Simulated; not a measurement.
# Te4In4Cl4, r2SCAN: a self-consistent calculation at fixed positions

Program: an electronic-structure code (development build), plane waves with its own PAW datasets. The cell is a known structure type with other elements put in, at an estimated volume. It was generated, and needn't be a real material.

## Input

Lengths are in Å, energies in eV and positions fractional. Keys for the starting density, mixing and convergence are left out.

```yaml
crystal:
  lattice:
    - [7.166922, 0.0, 0.0]
    - [0.0, 7.388268, 0.0]
    - [3.396663, 0.0, 7.208773]
  atoms:
    - { symbol: Te, position: [0.7758, 0.1308, 0.4414] }
    - { symbol: Te, position: [0.7242, 0.6308, 0.0586] }
    - { symbol: Te, position: [0.2242, 0.8692, 0.5586] }
    - { symbol: Te, position: [0.2758, 0.3692, 0.9414] }
    - { symbol: In, position: [0.8575, 0.3006, 0.1181] }
    - { symbol: In, position: [0.6425, 0.8006, 0.3819] }
    - { symbol: In, position: [0.1425, 0.6994, 0.8819] }
    - { symbol: In, position: [0.3575, 0.1994, 0.6181] }
    - { symbol: Cl, position: [0.767, 0.1026, 0.9163] }
    - { symbol: Cl, position: [0.733, 0.6026, 0.5837] }
    - { symbol: Cl, position: [0.233, 0.8974, 0.0837] }
    - { symbol: Cl, position: [0.267, 0.3974, 0.4163] }
kpoints:
  mp_grid: { grid: [3, 3, 3], shift: [0.5, 0.5, 0.5] }
magnetization:
  spin_polarized: false
scf:
  occupations: { method: fermi_dirac }
  lower_state_search: "off"
hamiltonian:
  pseudopotentials: { kind: paw }
  xc: r2scan
basis:
  ecutwfc: 500
```

## Result

- Free energy: -54770.6516 eV per cell, -4564.2210 eV per atom (its zero depends on the PAW datasets)
- Energy extrapolated to zero smearing: -54770.6516 eV per cell
- Valence electrons: 144
- k-points at the start of the run: 10
- Spin: not polarised

Electrons near each atom are the smooth valence density's integral over a sphere (radii in Å: Te 1.40, In 1.40, Cl 1.28). The spheres may overlap, only waves up to 11 Å⁻¹ are summed, and the values aren't ionic charges.

| Atom | Electrons |
|---|---|
| Te 1 | 14.18 |
| Te 2 | 14.18 |
| Te 3 | 14.18 |
| Te 4 | 14.18 |
| In 5 | 11.49 |
| In 6 | 11.49 |
| In 7 | 11.49 |
| In 8 | 11.49 |
| Cl 9 | 6.20 |
| Cl 10 | 6.20 |
| Cl 11 | 6.20 |
| Cl 12 | 6.20 |

Long-wave Fourier components of the smooth valence density, as its integral over the cell times exp(-iG·r), in electrons:

| h k l | d, Å | Re | Im |
|---|---|---|---|
| 1 0 1 | 6.351 | 45.4 | 0.00 |
| 0 1 1 | 5.160 | -27.1 | 0.00 |
| 0 1 -1 | 5.160 | -27.1 | 0.00 |
| 1 1 0 | 4.873 | -0.51 | 0.00 |
| 1 -1 0 | 4.873 | -0.51 | 0.00 |
| 1 1 1 | 4.816 | -18.5 | 0.00 |
| 1 -1 1 | 4.816 | 18.5 | 0.00 |
| 1 0 -1 | 4.040 | -14.5 | 0.00 |
| 0 2 0 | 3.694 | -26.5 | 0.00 |
| 0 0 2 | 3.604 | 43.9 | 0.00 |
| 1 1 -1 | 3.545 | 13.6 | 0.00 |
| 1 -1 -1 | 3.545 | -13.6 | 0.00 |
| 1 1 2 | 3.479 | -35.6 | 0.00 |
| 1 -1 2 | 3.479 | -35.6 | 0.00 |

This state isn't known to be the ground state.
